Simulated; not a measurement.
# La2Se6Sn2, PBE0: a self-consistent calculation at fixed positions

Program: an electronic-structure code (development build), plane waves with its own PAW datasets. The cell is a known structure type with other elements put in, at an estimated volume. It was generated, and needn't be a real material.

## Input

Lengths are in Å, energies in eV and positions fractional. Keys for the starting density, mixing and convergence are left out.

```yaml
crystal:
  lattice:
    - [4.088715, 0.0, 0.0]
    - [2.044357, -6.590707, 0.0]
    - [0.0, 0.0, -9.998305]
  atoms:
    - { symbol: La, position: [0.74759, 0.50482, 0.75] }
    - { symbol: La, position: [0.25241, 0.49518, 0.25] }
    - { symbol: Se, position: [0.0831, 0.8338, 0.75] }
    - { symbol: Se, position: [0.9169, 0.1662, 0.25] }
    - { symbol: Sn, position: [0.0, 0.0, 0.0] }
    - { symbol: Sn, position: [0.0, 0.0, 0.5] }
    - { symbol: Se, position: [0.35719, 0.28562, 0.9393] }
    - { symbol: Se, position: [0.64281, 0.71438, 0.4393] }
    - { symbol: Se, position: [0.64281, 0.71438, 0.0607] }
    - { symbol: Se, position: [0.35719, 0.28562, 0.5607] }
kpoints:
  mp_grid: { grid: [4, 2, 1], shift: [0, 0, 0] }
magnetization:
  spin_polarized: false
scf:
  occupations: { method: fermi_dirac }
hamiltonian:
  pseudopotentials: { kind: paw }
  xc: pbe0
basis:
  ecutwfc: 420
```

## Result

The hybrid ran on the mesh above. Its free energy and density were then corrected to a 5×3×2 mesh, by adding the change that a PBE run showed between the two meshes.

- Free energy: -57397.2397 eV per cell, -5739.7240 eV per atom (its zero depends on the PAW datasets)
- Valence electrons: 146
- k-points at the start of the run: 6
- Spin: not polarised

Electrons near each atom are the smooth valence density's integral over a sphere (radii in Å: La 1.40, Se 1.40, Sn 1.40). The spheres may overlap, only waves up to 11 Å⁻¹ are summed, and the values aren't ionic charges.

| Atom | Electrons |
|---|---|
| La 1 | 8.08 |
| La 2 | 8.08 |
| Se 3 | 15.10 |
| Se 4 | 15.10 |
| Sn 5 | 12.05 |
| Sn 6 | 12.05 |
| Se 7 | 15.04 |
| Se 8 | 15.04 |
| Se 9 | 15.04 |
| Se 10 | 15.04 |

Long-wave Fourier components of the smooth valence density, as its integral over the cell times exp(-iG·r), in electrons:

| h k l | d, Å | Re | Im |
|---|---|---|---|
| 0 1 0 | 6.591 | 8.99 | 0.00 |
| 0 1 1 | 5.503 | -4.40 | 0.00 |
| 0 1 -1 | 5.503 | 4.40 | 0.00 |
| 0 0 2 | 4.999 | 20.0 | 0.00 |
| 0 1 2 | 3.983 | 10.3 | 0.00 |
| 0 1 -2 | 3.983 | 10.3 | 0.00 |
| 1 0 0 | 3.905 | 9.48 | 0.00 |
| 1 1 0 | 3.905 | 9.48 | 0.00 |
| 1 0 1 | 3.638 | 16.0 | 0.00 |
| 1 0 -1 | 3.638 | -16.0 | 0.00 |
| 1 1 1 | 3.638 | -16.0 | 0.00 |
| 1 1 -1 | 3.638 | 16.0 | 0.00 |
| 0 2 0 | 3.295 | -26.6 | 0.00 |
| 0 2 1 | 3.130 | -26.2 | 0.00 |

This state isn't known to be the ground state.
